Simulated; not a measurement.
# Se2CrKPBO4, r2SCAN +U: a self-consistent calculation at fixed positions

Program: an electronic-structure code (development build), plane waves with its own PAW datasets. The cell is a stack of two films. It was generated, and needn't be a real material.

## Input

Lengths are in Å, energies in eV and positions fractional. Keys for the starting density, mixing and convergence are left out.

```yaml
crystal:
  lattice:
    - [4.011637, -8.0e-06, 1.7e-05]
    - [-2.005825, 3.579161, 3.2e-05]
    - [4.5e-05, 0.000117, 10.433147]
  atoms:
    - { symbol: Se, position: [0.71402, 0.149568, 0.497769] }
    - { symbol: Se, position: [0.039799, 0.8133, 0.282077] }
    - { symbol: Cr, position: [0.373434, 0.48632, 0.388887] }
    - { symbol: K, position: [0.709545, 0.152142, 0.095142] }
    - { symbol: P, position: [0.388564, 0.483397, 0.770154] }
    - { symbol: B, position: [0.075343, 0.834321, 0.670823] }
    - { symbol: O, position: [0.517492, 0.448288, 0.927361] }
    - { symbol: O, position: [0.701502, 0.586016, 0.659484] }
    - { symbol: O, position: [0.080226, 0.145733, 0.715512] }
    - { symbol: O, position: [0.260237, 0.74823, 0.767043] }
kpoints:
  mp_grid: { grid: [5, 5, 2], shift: [0.0, 0.0, 0.5] }
magnetization:
  spin_polarized: true
scf:
  occupations: { method: fermi_dirac }
hamiltonian:
  pseudopotentials: { kind: paw }
  xc: r2scan
  hubbard:
    projectors: all-electron-ortho-atomic
    sites: [{ species: Cr, l: d, u_eff: 1.51 }]
basis:
  ecutwfc: 500
```

## Result

- Free energy: -19073.0124 eV per cell, -1907.3012 eV per atom (its zero depends on the PAW datasets)
- Energy extrapolated to zero smearing: -19073.0058 eV per cell
- Valence electrons: 87
- k-points at the start of the run: 25
- Spin: collinear
- Total spin moment of the cell: about 3.0 μB

Electrons near each atom are the smooth valence density's integral over a sphere (radii in Å: Se 1.40, Cr 1.40, K 1.40, P 1.39, B 1.15, O 0.95). The spheres may overlap, only waves up to 11 Å⁻¹ are summed, and the values aren't ionic charges. The spin moments are the program's own, from other spheres that don't overlap.

| Atom | Electrons | Spin moment, μB |
|---|---|---|
| Se 1 | 15.10 | -0.27 |
| Se 2 | 15.17 | -0.22 |
| Cr 3 | 13.10 | 3.30 |
| K 4 | 7.90 | -0.01 |
| P 5 | 9.82 | 0.00 |
| B 6 | 5.45 | 0.01 |
| O 7 | 5.64 | 0.00 |
| O 8 | 6.14 | -0.01 |
| O 9 | 6.28 | -0.01 |
| O 10 | 6.27 | 0.00 |

Eigenvalues of the Hubbard occupation matrices (spin up; spin down):

- Cr 3 3d: 0.57 0.64 0.98 0.99 0.99; 0.04 0.05 0.05 0.20 0.22

Long-wave Fourier components of the smooth valence density, as its integral over the cell times exp(-iG·r), in electrons:

| h k l | d, Å | Re | Im |
|---|---|---|---|
| 0 0 1 | 10.433 | -21.0 | -2.81 |
| 0 0 2 | 5.217 | -7.67 | 8.47 |
| 0 1 0 | 3.579 | -2.38 | -1.20 |
| 1 -1 0 | 3.500 | 2.62 | -1.78 |
| 1 0 0 | 3.500 | -2.41 | 2.98 |
| 0 0 3 | 3.478 | 6.55 | -9.92 |
| 0 1 1 | 3.385 | 3.49 | -1.66 |
| 0 1 -1 | 3.385 | -4.78 | 6.15 |
| 1 0 1 | 3.318 | -0.17 | -8.44 |
| 1 -1 -1 | 3.318 | 5.54 | -7.92 |
| 1 -1 1 | 3.318 | -3.49 | -2.85 |
| 1 0 -1 | 3.318 | -0.97 | 2.96 |
| 0 1 2 | 2.951 | -5.38 | -34.7 |
| 0 1 -2 | 2.951 | 4.77 | -11.1 |

This state isn't known to be the ground state.
